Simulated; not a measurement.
# O4PdAuIn2, PBE: a self-consistent calculation at fixed positions

Program: an electronic-structure code (development build), plane waves with its own PAW datasets. The cell is a crystal's, with a point defect. It was generated, and needn't be a real material.

## Input

Lengths are in Å, energies in eV and positions fractional. Keys for the starting density, mixing and convergence are left out.

```yaml
crystal:
  lattice:
    - [1.641023, 2.854483, 0.040071]
    - [-1.655947, 2.863099, 0.030993]
    - [0.034094, 0.154093, 12.370296]
  atoms:
    - { symbol: O, position: [0.317896, 0.355926, 0.088112] }
    - { symbol: O, position: [0.677779, 0.598952, 0.589207] }
    - { symbol: O, position: [0.340591, 0.333742, 0.416958] }
    - { symbol: O, position: [0.669731, 0.669218, 0.907345] }
    - { symbol: Pd, position: [0.321626, 0.326127, 0.258568] }
    - { symbol: Au, position: [0.666439, 0.68314, 0.756559] }
    - { symbol: In, position: [0.052642, 0.956417, 0.992897] }
    - { symbol: In, position: [0.974529, 0.003002, 0.496711] }
kpoints:
  mp_grid: { grid: [6, 6, 2], shift: [0.5, 0.0, 0.5] }
magnetization:
  spin_polarized: false
scf:
  occupations: { method: fermi_dirac }
  lower_state_search: "off"
hamiltonian:
  pseudopotentials: { kind: paw }
  xc: pbe
basis:
  ecutwfc: 420
```

## Result

- Free energy: -33584.3874 eV per cell, -4198.0484 eV per atom (its zero depends on the PAW datasets)
- Energy extrapolated to zero smearing: -33584.3584 eV per cell
- Valence electrons: 87
- k-points at the start of the run: 36
- Spin: not polarised

Electrons near each atom are the smooth valence density's integral over a sphere (radii in Å: O 0.95, Pd 1.40, Au 1.40, In 1.40). The spheres may overlap, only waves up to 11 Å⁻¹ are summed, and the values aren't ionic charges.

| Atom | Electrons |
|---|---|
| O 1 | 5.63 |
| O 2 | 5.68 |
| O 3 | 5.74 |
| O 4 | 5.81 |
| Pd 5 | 17.18 |
| Au 6 | 18.08 |
| In 7 | 11.66 |
| In 8 | 11.70 |

Long-wave Fourier components of the smooth valence density, as its integral over the cell times exp(-iG·r), in electrons:

| h k l | d, Å | Re | Im |
|---|---|---|---|
| 0 0 1 | 12.367 | -0.37 | 1.56 |
| 0 0 2 | 6.184 | -0.68 | 4.39 |
| 0 0 3 | 4.122 | -0.42 | 0.02 |
| 0 0 4 | 3.092 | 28.1 | -2.56 |
| 0 1 0 | 2.862 | -5.98 | 1.24 |
| 1 1 0 | 2.858 | -5.82 | 0.25 |
| 1 0 0 | 2.849 | -4.57 | -1.49 |
| 1 1 1 | 2.800 | 24.5 | -1.06 |
| 0 1 1 | 2.793 | -25.9 | 4.52 |
| 1 0 1 | 2.787 | -26.8 | -3.38 |
| 0 1 -1 | 2.784 | 27.2 | 4.09 |
| 1 1 -1 | 2.770 | -26.5 | -2.47 |
| 1 0 -1 | 2.766 | 26.8 | -2.15 |
| 1 1 2 | 2.619 | 21.8 | -0.66 |

This state isn't known to be the ground state.
